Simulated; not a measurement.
# Gd2O2Br2, PBE: a self-consistent calculation at fixed positions

Program: an electronic-structure code (development build), plane waves with its own PAW datasets. The cell is a known structure type with other elements put in, at an estimated volume. It was generated, and needn't be a real material.

## Input

Lengths are in Å, energies in eV and positions fractional. Keys for the starting density, mixing and convergence are left out.

```yaml
crystal:
  lattice:
    - [3.899055, 0.0, 0.0]
    - [0.0, 3.899055, 0.0]
    - [0.0, 0.0, 7.964048]
  atoms:
    - { symbol: Gd, position: [0.0, 0.5, 0.145] }
    - { symbol: Gd, position: [0.5, 0.0, 0.855] }
    - { symbol: O, position: [0.0, 0.0, 0.0] }
    - { symbol: O, position: [0.5, 0.5, 0.0] }
    - { symbol: Br, position: [0.0, 0.5, 0.66] }
    - { symbol: Br, position: [0.5, 0.0, 0.34] }
kpoints:
  mp_grid: { grid: [5, 5, 3], shift: [0.5, 0.5, 0.0] }
magnetization:
  spin_polarized: false
scf:
  occupations: { method: fermi_dirac }
  lower_state_search: "off"
hamiltonian:
  pseudopotentials: { kind: paw }
  xc: pbe
basis:
  ecutwfc: 420
```

## Result

- Free energy: -25362.8155 eV per cell, -4227.1359 eV per atom (its zero depends on the PAW datasets)
- Energy extrapolated to zero smearing: -25362.0559 eV per cell
- Valence electrons: 62
- k-points at the start of the run: 12
- Spin: not polarised

Electrons near each atom are the smooth valence density's integral over a sphere (radii in Å: Gd 1.40, O 0.95, Br 1.40). The spheres may overlap, only waves up to 11 Å⁻¹ are summed, and the values aren't ionic charges.

| Atom | Electrons |
|---|---|
| Gd 1 | 15.92 |
| Gd 2 | 15.92 |
| O 3 | 5.71 |
| O 4 | 5.71 |
| Br 5 | 6.10 |
| Br 6 | 6.10 |

Long-wave Fourier components of the smooth valence density, as its integral over the cell times exp(-iG·r), in electrons:

| h k l | d, Å | Re | Im |
|---|---|---|---|
| 0 0 1 | 7.964 | 25.0 | 0.00 |
| 0 0 2 | 3.982 | 0.46 | 0.00 |
| 0 1 1 | 3.502 | 0.00 | 12.3 |
| 0 1 -1 | 3.502 | 0.00 | -12.3 |
| 1 0 1 | 3.502 | 0.00 | -12.3 |
| 1 0 -1 | 3.502 | 0.00 | 12.3 |
| 0 1 2 | 2.786 | 0.00 | 23.6 |
| 0 1 -2 | 2.786 | 0.00 | -23.6 |
| 1 0 2 | 2.786 | 0.00 | -23.6 |
| 1 0 -2 | 2.786 | 0.00 | 23.6 |
| 1 1 0 | 2.757 | -15.7 | 0.00 |
| 1 -1 0 | 2.757 | -15.7 | 0.00 |
| 0 0 3 | 2.655 | -4.75 | 0.00 |
| 1 1 1 | 2.605 | -0.91 | 0.00 |

This state isn't known to be the ground state.
